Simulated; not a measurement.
# Mg4Mn4Sn4, PBE: a self-consistent calculation at fixed positions

Program: an electronic-structure code (development build), plane waves with its own PAW datasets. The cell is a known structure type with other elements put in, then strained and with its atoms displaced. It was generated, and needn't be a real material.

## Input

Lengths are in Å, energies in eV and positions fractional. Keys for the starting density, mixing and convergence are left out.

```yaml
crystal:
  lattice:
    - [7.611632, 0.164193, 0.011429]
    - [0.097346, 4.519029, -0.046721]
    - [0.012709, -0.087628, 8.113484]
  atoms:
    - { symbol: Mg, position: [0.654621, 0.249171, 0.064673] }
    - { symbol: Mg, position: [0.840631, 0.754679, 0.571714] }
    - { symbol: Mg, position: [0.156916, 0.231368, 0.435203] }
    - { symbol: Mg, position: [0.365073, 0.759003, 0.94514] }
    - { symbol: Mn, position: [0.533134, 0.224558, 0.693902] }
    - { symbol: Mn, position: [0.994479, 0.763316, 0.193099] }
    - { symbol: Mn, position: [0.013573, 0.243644, 0.806178] }
    - { symbol: Mn, position: [0.479016, 0.771887, 0.321696] }
    - { symbol: Sn, position: [0.271043, 0.256522, 0.12468] }
    - { symbol: Sn, position: [0.211539, 0.736654, 0.615524] }
    - { symbol: Sn, position: [0.76718, 0.248445, 0.407858] }
    - { symbol: Sn, position: [0.740573, 0.764566, 0.875348] }
kpoints:
  mp_grid: { grid: [3, 4, 3], shift: [0.0, 0.5, 0.5] }
magnetization:
  spin_polarized: false
scf:
  occupations: { method: fermi_dirac }
  lower_state_search: "off"
hamiltonian:
  pseudopotentials: { kind: paw }
  xc: pbe
basis:
  ecutwfc: 420
```

## Result

- Free energy: -47375.3625 eV per cell, -3947.9469 eV per atom (its zero depends on the PAW datasets)
- Energy extrapolated to zero smearing: -47374.9037 eV per cell
- Valence electrons: 156
- k-points at the start of the run: 18
- Spin: not polarised

Electrons near each atom are the smooth valence density's integral over a sphere (radii in Å: Mg 1.40, Mn 1.40, Sn 1.40). The spheres may overlap, only waves up to 11 Å⁻¹ are summed, and the values aren't ionic charges.

| Atom | Electrons |
|---|---|
| Mg 1 | 8.92 |
| Mg 2 | 9.11 |
| Mg 3 | 9.02 |
| Mg 4 | 8.94 |
| Mn 5 | 13.88 |
| Mn 6 | 13.83 |
| Mn 7 | 13.87 |
| Mn 8 | 13.85 |
| Sn 9 | 12.28 |
| Sn 10 | 12.27 |
| Sn 11 | 12.28 |
| Sn 12 | 12.32 |

Long-wave Fourier components of the smooth valence density, as its integral over the cell times exp(-iG·r), in electrons:

| h k l | d, Å | Re | Im |
|---|---|---|---|
| 0 0 1 | 8.112 | -2.98 | 1.90 |
| 1 0 0 | 7.606 | 1.10 | 1.52 |
| 1 0 1 | 5.559 | -10.1 | 0.47 |
| 1 0 -1 | 5.538 | 2.32 | -2.62 |
| 0 1 0 | 4.515 | 6.80 | -0.02 |
| 0 0 2 | 4.056 | -7.56 | -0.41 |
| 0 1 -1 | 3.981 | -6.18 | 0.09 |
| 1 1 0 | 3.958 | -0.34 | 2.53 |
| 0 1 1 | 3.910 | 5.09 | 0.13 |
| 1 -1 0 | 3.811 | -3.41 | 0.52 |
| 2 0 0 | 3.803 | -1.86 | -3.58 |
| 1 0 2 | 3.585 | -17.2 | -0.85 |
| 1 1 -1 | 3.581 | -4.41 | 1.40 |
| 1 0 -2 | 3.573 | 12.1 | 4.37 |

This state isn't known to be the ground state.
